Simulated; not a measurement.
# Nb3Mn3Si3, PBE0: a self-consistent calculation at fixed positions

Program: an electronic-structure code (development build), plane waves with its own PAW datasets. The cell matches entry 1008919 of the Crystallography Open Database, at 1.032 times its volume per atom.

## Input

Lengths are in Å, energies in eV and positions fractional. Keys for the starting density, mixing and convergence are left out.

```yaml
crystal:
  lattice:
    - [6.483121, 0.0, 0.0]
    - [-3.241561, 5.614549, 0.0]
    - [0.0, 0.0, 3.59017]
  atoms:
    - { symbol: Nb, position: [0.589, 0.0, 0.5] }
    - { symbol: Nb, position: [0.411, 0.411, 0.5] }
    - { symbol: Nb, position: [0.0, 0.589, 0.5] }
    - { symbol: Mn, position: [0.242, 0.0, 0.0] }
    - { symbol: Mn, position: [0.758, 0.758, 0.0] }
    - { symbol: Mn, position: [0.0, 0.242, 0.0] }
    - { symbol: Si, position: [0.3333, 0.6667, 0.0] }
    - { symbol: Si, position: [0.6667, 0.3333, 0.0] }
    - { symbol: Si, position: [0.0, 0.0, 0.5] }
kpoints:
  mp_grid: { grid: [2, 2, 4], shift: [0, 0, 0] }
magnetization:
  spin_polarized: false
scf:
  occupations: { method: fermi_dirac }
hamiltonian:
  pseudopotentials: { kind: paw }
  xc: pbe0
basis:
  ecutwfc: 420
```

## Result

The hybrid ran on the mesh above. Its free energy and density were then corrected to a 3×3×5 mesh, by adding the change that a PBE run showed between the two meshes.

- Free energy: -27265.0809 eV per cell, -3029.4534 eV per atom (its zero depends on the PAW datasets)
- Valence electrons: 96
- k-points at the start of the run: 9
- Spin: not polarised

Electrons near each atom are the smooth valence density's integral over a sphere (radii in Å: Nb 1.40, Mn 1.40, Si 1.40). The spheres may overlap, only waves up to 11 Å⁻¹ are summed, and the values aren't ionic charges.

| Atom | Electrons |
|---|---|
| Nb 1 | 11.26 |
| Nb 2 | 11.26 |
| Nb 3 | 11.26 |
| Mn 4 | 14.87 |
| Mn 5 | 14.87 |
| Mn 6 | 14.87 |
| Si 7 | 3.86 |
| Si 8 | 3.86 |
| Si 9 | 4.08 |

Long-wave Fourier components of the smooth valence density, as its integral over the cell times exp(-iG·r), in electrons:

| h k l | d, Å | Re | Im |
|---|---|---|---|
| 0 1 0 | 5.614 | 7.40 | 0.00 |
| 1 0 0 | 5.614 | 7.40 | 0.00 |
| 1 -1 0 | 5.614 | 7.40 | 0.00 |
| 0 0 1 | 3.590 | 12.3 | 0.00 |
| 1 1 0 | 3.242 | -14.9 | -6.38 |
| 2 -1 0 | 3.242 | -14.9 | 6.39 |
| 1 -2 0 | 3.242 | -14.9 | -6.39 |
| 0 1 1 | 3.025 | 14.0 | -0.01 |
| 0 1 -1 | 3.025 | 14.0 | -0.01 |
| 1 0 1 | 3.025 | 14.0 | -0.01 |
| 1 0 -1 | 3.025 | 14.0 | -0.01 |
| 1 -1 1 | 3.025 | 14.0 | 0.00 |
| 1 -1 -1 | 3.025 | 14.0 | 0.00 |
| 0 2 0 | 2.807 | 1.73 | 0.00 |

This state isn't known to be the ground state.
